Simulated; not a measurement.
# P4Nb4Ca4, a composed functional: a self-consistent calculation at fixed positions

Program: an electronic-structure code (development build), plane waves with its own PAW datasets. The cell is a known structure type with other elements put in, at an estimated volume. It was generated, and needn't be a real material.

## Input

Lengths are in Å, energies in eV and positions fractional. Keys for the starting density, mixing and convergence are left out.

```yaml
crystal:
  lattice:
    - [7.216219, 0.0, 0.0]
    - [0.0, 3.741774, 0.0]
    - [0.0, 0.0, 8.736675]
  atoms:
    - { symbol: P, position: [0.2622, 0.25, 0.6426] }
    - { symbol: P, position: [0.2378, 0.75, 0.1426] }
    - { symbol: P, position: [0.7622, 0.25, 0.8574] }
    - { symbol: P, position: [0.7378, 0.75, 0.3574] }
    - { symbol: Nb, position: [0.13994, 0.25, 0.93965] }
    - { symbol: Nb, position: [0.36006, 0.75, 0.43965] }
    - { symbol: Nb, position: [0.63994, 0.25, 0.56035] }
    - { symbol: Nb, position: [0.86006, 0.75, 0.06035] }
    - { symbol: Ca, position: [0.0332, 0.25, 0.33141] }
    - { symbol: Ca, position: [0.4668, 0.75, 0.83141] }
    - { symbol: Ca, position: [0.5332, 0.25, 0.16859] }
    - { symbol: Ca, position: [0.9668, 0.75, 0.66859] }
kpoints:
  mp_grid: { grid: [3, 5, 2], shift: [0.5, 0.5, 0.5] }
magnetization:
  spin_polarized: false
scf:
  occupations: { method: fermi_dirac, width: 0.07 }
  lower_state_search: "off"
hamiltonian:
  pseudopotentials: { kind: paw }
  xc:
    exchange: { pbe: { weight: 1.0, kappa: 0.545, mu: 0.2073 } }
    correlation: lyp
basis:
  ecutwfc: 420
```

## Result

- Free energy: -28408.3342 eV per cell, -2367.3612 eV per atom (its zero depends on the PAW datasets)
- Energy extrapolated to zero smearing: -28408.2409 eV per cell
- Valence electrons: 112
- k-points at the start of the run: 6
- Spin: not polarised

Electrons near each atom are the smooth valence density's integral over a sphere (radii in Å: P 1.39, Nb 1.40, Ca 1.40). The spheres may overlap, only waves up to 11 Å⁻¹ are summed, and the values aren't ionic charges.

| Atom | Electrons |
|---|---|
| P 1 | 4.69 |
| P 2 | 4.69 |
| P 3 | 4.69 |
| P 4 | 4.69 |
| Nb 5 | 11.30 |
| Nb 6 | 11.30 |
| Nb 7 | 11.30 |
| Nb 8 | 11.30 |
| Ca 9 | 8.67 |
| Ca 10 | 8.67 |
| Ca 11 | 8.67 |
| Ca 12 | 8.67 |

Long-wave Fourier components of the smooth valence density, as its integral over the cell times exp(-iG·r), in electrons:

| h k l | d, Å | Re | Im |
|---|---|---|---|
| 1 0 1 | 5.564 | 10.3 | 0.00 |
| 1 0 -1 | 5.564 | 10.3 | 0.00 |
| 0 0 2 | 4.368 | 9.11 | 0.00 |
| 1 0 2 | 3.737 | 12.0 | 0.00 |
| 1 0 -2 | 3.737 | -12.0 | 0.00 |
| 2 0 0 | 3.608 | 7.71 | 0.00 |
| 0 1 1 | 3.440 | -3.18 | 0.00 |
| 0 1 -1 | 3.440 | 3.18 | 0.00 |
| 2 0 1 | 3.335 | 1.32 | 0.00 |
| 2 0 -1 | 3.335 | -1.32 | 0.00 |
| 1 1 1 | 3.105 | -12.8 | 0.00 |
| 1 1 -1 | 3.105 | -12.8 | 0.00 |
| 1 -1 1 | 3.105 | 12.8 | 0.00 |
| 1 -1 -1 | 3.105 | 12.8 | 0.00 |

This state isn't known to be the ground state.
